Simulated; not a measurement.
# K2Co2F6, PBE: a self-consistent calculation at fixed positions

Program: an electronic-structure code (development build), plane waves with its own PAW datasets. The cell is a known structure type with other elements put in, at an estimated volume. It was generated, and needn't be a real material.

## Input

Lengths are in Å, energies in eV and positions fractional. Keys for the starting density, mixing and convergence are left out.

```yaml
crystal:
  lattice:
    - [4.049051, 0.0, 0.0]
    - [0.0, 4.049051, 0.0]
    - [0.0, 0.0, 8.098102]
  atoms:
    - { symbol: K, position: [0.0, 0.0, 0.0] }
    - { symbol: K, position: [0.0, 0.0, 0.5] }
    - { symbol: Co, position: [0.5, 0.5, 0.25], spin: 3.0 }
    - { symbol: Co, position: [0.5, 0.5, 0.75], spin: -3.0 }
    - { symbol: F, position: [0.5, 0.5, 0.0] }
    - { symbol: F, position: [0.5, 0.5, 0.5] }
    - { symbol: F, position: [0.0, 0.5, 0.25] }
    - { symbol: F, position: [0.0, 0.5, 0.75] }
    - { symbol: F, position: [0.5, 0.0, 0.25] }
    - { symbol: F, position: [0.5, 0.0, 0.75] }
kpoints:
  mp_grid: { grid: [5, 5, 3], shift: [0.5, 0.5, 0.0] }
magnetization:
  spin_polarized: true
scf:
  occupations: { method: methfessel_paxton, width: 0.2584 }
hamiltonian:
  pseudopotentials: { kind: paw }
  xc: pbe
basis:
  ecutwfc: 420
```

## Result

- Free energy: -18183.1656 eV per cell, -1818.3166 eV per atom (its zero depends on the PAW datasets)
- Energy extrapolated to zero smearing: -18183.1772 eV per cell
- Valence electrons: 94
- k-points at the start of the run: 38 (the crystal's symmetry wasn't imposed)
- Spin: collinear
- Total spin moment of the cell: about 0.0 μB

Electrons near each atom are the smooth valence density's integral over a sphere (radii in Å: K 1.40, Co 1.39, F 0.96). The spheres may overlap, only waves up to 11 Å⁻¹ are summed, and the values aren't ionic charges. The spin moments are the program's own, from other spheres that don't overlap.

| Atom | Electrons | Spin moment, μB |
|---|---|---|
| K 1 | 7.86 | 0.00 |
| K 2 | 7.86 | 0.00 |
| Co 3 | 16.58 | 2.53 |
| Co 4 | 16.58 | -2.53 |
| F 5 | 6.73 | 0.00 |
| F 6 | 6.73 | 0.00 |
| F 7 | 6.73 | 0.08 |
| F 8 | 6.73 | -0.08 |
| F 9 | 6.73 | 0.08 |
| F 10 | 6.73 | -0.08 |

Long-wave Fourier components of the smooth valence density, as its integral over the cell times exp(-iG·r), in electrons:

| h k l | d, Å | Re | Im |
|---|---|---|---|
| 0 0 2 | 4.049 | -27.7 | 0.00 |
| 0 1 0 | 4.049 | -27.7 | 0.00 |
| 1 0 0 | 4.049 | -27.7 | 0.00 |
| 1 0 1 | 3.622 | 0.00 | -0.03 |
| 1 0 -1 | 3.622 | 0.00 | -0.03 |
| 0 1 2 | 2.863 | 23.3 | 0.00 |
| 0 1 -2 | 2.863 | 23.2 | 0.00 |
| 1 0 2 | 2.863 | 23.2 | 0.00 |
| 1 0 -2 | 2.863 | 23.2 | 0.00 |
| 1 1 0 | 2.863 | 23.2 | 0.00 |
| 1 -1 0 | 2.863 | 23.2 | 0.00 |
| 1 1 1 | 2.699 | 0.00 | 0.06 |
| 1 1 -1 | 2.699 | 0.00 | -0.04 |
| 1 -1 1 | 2.699 | 0.00 | -0.04 |

This state isn't known to be the ground state.
